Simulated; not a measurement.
# NiCl2, a composed functional: a self-consistent calculation at fixed positions

Program: an electronic-structure code (development build), plane waves with its own PAW datasets. The cell is a known structure type with other elements put in, then strained and with its atoms displaced. It was generated, and needn't be a real material.

## Input

Lengths are in Å, energies in eV and positions fractional. Keys for the starting density, mixing and convergence are left out.

```yaml
crystal:
  lattice:
    - [1.686923, 3.135251, 0.007853]
    - [-1.613448, 3.09283, 0.064794]
    - [-0.09562, 0.070434, 5.770671]
  atoms:
    - { symbol: Ni, position: [0.002586, 0.988616, 0.00838], spin: 2.0 }
    - { symbol: Cl, position: [0.323157, 0.349588, 0.244417] }
    - { symbol: Cl, position: [0.654745, 0.680019, 0.75187] }
kpoints:
  mp_grid: { grid: [4, 4, 2], shift: [0, 0, 0] }
magnetization:
  spin_polarized: true
scf:
  occupations: { method: gaussian, width: 0.0103 }
hamiltonian:
  pseudopotentials: { kind: paw }
  xc:
    exchange: pbe
    correlation: pbe
    exx: [{ coeff: 0.316, omega: 0.44 }, { coeff: 0.078 }]
basis:
  ecutwfc: 420
```

## Result

The hybrid ran on the mesh above. Its free energy and density were then corrected to a 6×6×3 mesh, by adding the change that a PBE run showed between the two meshes.

- Free energy: -8001.6588 eV per cell, -2667.2196 eV per atom (its zero depends on the PAW datasets)
- Valence electrons: 32
- k-points at the start of the run: 20
- Spin: collinear
- Total spin moment of the cell: about 2.0 μB

Electrons near each atom are the smooth valence density's integral over a sphere (radii in Å: Ni 1.38, Cl 1.28). The spheres may overlap, only waves up to 11 Å⁻¹ are summed, and the values aren't ionic charges. The spin moments are the program's own, from other spheres that don't overlap.

| Atom | Electrons | Spin moment, μB |
|---|---|---|
| Ni 1 | 17.16 | 1.71 |
| Cl 2 | 6.31 | 0.12 |
| Cl 3 | 6.27 | 0.13 |

Long-wave Fourier components of the smooth valence density, as its integral over the cell times exp(-iG·r), in electrons:

| h k l | d, Å | Re | Im |
|---|---|---|---|
| 0 0 1 | 5.767 | 16.5 | -0.83 |
| 1 1 0 | 3.113 | 10.0 | 0.85 |
| 1 0 0 | 2.945 | 9.87 | -0.46 |
| 0 1 0 | 2.884 | 9.77 | 1.26 |
| 0 0 2 | 2.883 | 6.53 | -1.55 |
| 1 1 1 | 2.768 | 18.2 | -0.03 |
| 1 1 -1 | 2.712 | 7.35 | 1.58 |
| 1 0 -1 | 2.643 | 17.4 | 0.74 |
| 0 1 1 | 2.623 | 7.63 | 0.66 |
| 1 0 1 | 2.603 | 7.59 | -1.27 |
| 0 1 -1 | 2.538 | 16.6 | 1.07 |
| 1 1 2 | 2.142 | 12.9 | -0.57 |
| 1 1 -2 | 2.090 | 12.0 | 1.68 |
| 0 1 2 | 2.083 | 12.2 | -0.46 |

This state isn't known to be the ground state.
